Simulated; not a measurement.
# F6CdPt, r2SCAN: a self-consistent calculation at fixed positions

Program: an electronic-structure code (development build), plane waves with its own PAW datasets. The cell is strained, with displaced atoms. It was generated, and needn't be a real material.

## Input

Lengths are in Å, energies in eV and positions fractional. Keys for the starting density, mixing and convergence are left out.

```yaml
crystal:
  lattice:
    - [5.055849, -0.002004, -0.027253]
    - [-2.52966, 4.409133, 0.040457]
    - [-2.554458, 1.499885, 4.867677]
  atoms:
    - { symbol: F, position: [0.248865, 0.073899, 0.789832] }
    - { symbol: F, position: [0.912457, 0.36591, 0.798711] }
    - { symbol: F, position: [0.62439, 0.742688, 0.793662] }
    - { symbol: F, position: [0.756089, 0.920351, 0.216232] }
    - { symbol: F, position: [0.09438, 0.619765, 0.215829] }
    - { symbol: F, position: [0.377294, 0.248006, 0.218774] }
    - { symbol: Cd, position: [0.497916, 0.486184, 0.498715] }
    - { symbol: Pt, position: [0.993245, 0.991395, 0.998065] }
kpoints:
  mp_grid: { grid: [4, 4, 4], shift: [0.5, 0.5, 0.5] }
magnetization:
  spin_polarized: false
scf:
  occupations: { method: fermi_dirac }
  lower_state_search: "off"
hamiltonian:
  pseudopotentials: { kind: paw }
  xc: r2scan
basis:
  ecutwfc: 500
```

## Result

- Free energy: -25661.0110 eV per cell, -3207.6264 eV per atom (its zero depends on the PAW datasets)
- Energy extrapolated to zero smearing: -25661.0110 eV per cell
- Valence electrons: 80
- k-points at the start of the run: 32
- Spin: not polarised

Electrons near each atom are the smooth valence density's integral over a sphere (radii in Å: F 0.96, Cd 1.40, Pt 1.40). The spheres may overlap, only waves up to 11 Å⁻¹ are summed, and the values aren't ionic charges.

| Atom | Electrons |
|---|---|
| F 1 | 6.77 |
| F 2 | 6.80 |
| F 3 | 6.79 |
| F 4 | 6.77 |
| F 5 | 6.79 |
| F 6 | 6.76 |
| Cd 7 | 18.65 |
| Pt 8 | 17.96 |

Long-wave Fourier components of the smooth valence density, as the integral over the cell of the density times exp(-iG·r), in electrons:

| h k l | d, Å | Re | Im |
|---|---|---|---|
| 0 0 1 | 4.845 | 6.82 | -0.31 |
| 1 -1 -1 | 4.218 | -1.63 | 1.17 |
| 0 1 0 | 4.204 | -0.41 | -0.86 |
| 1 0 0 | 4.194 | -0.74 | 0.15 |
| 0 1 1 | 3.789 | 29.8 | 2.37 |
| 1 0 -1 | 3.759 | 31.0 | 0.83 |
| 1 -1 0 | 3.730 | 30.1 | -0.98 |
| 1 -1 -2 | 2.820 | 20.9 | -1.45 |
| 1 0 1 | 2.793 | 20.8 | 1.07 |
| 0 1 -1 | 2.787 | 21.0 | 1.18 |
| 1 -2 -1 | 2.541 | 5.24 | -2.02 |
| 1 1 0 | 2.540 | 7.72 | 1.84 |
| 2 -1 -1 | 2.528 | 6.19 | -0.21 |
| 0 1 2 | 2.440 | -3.60 | -0.61 |

This state isn't known to be the ground state.
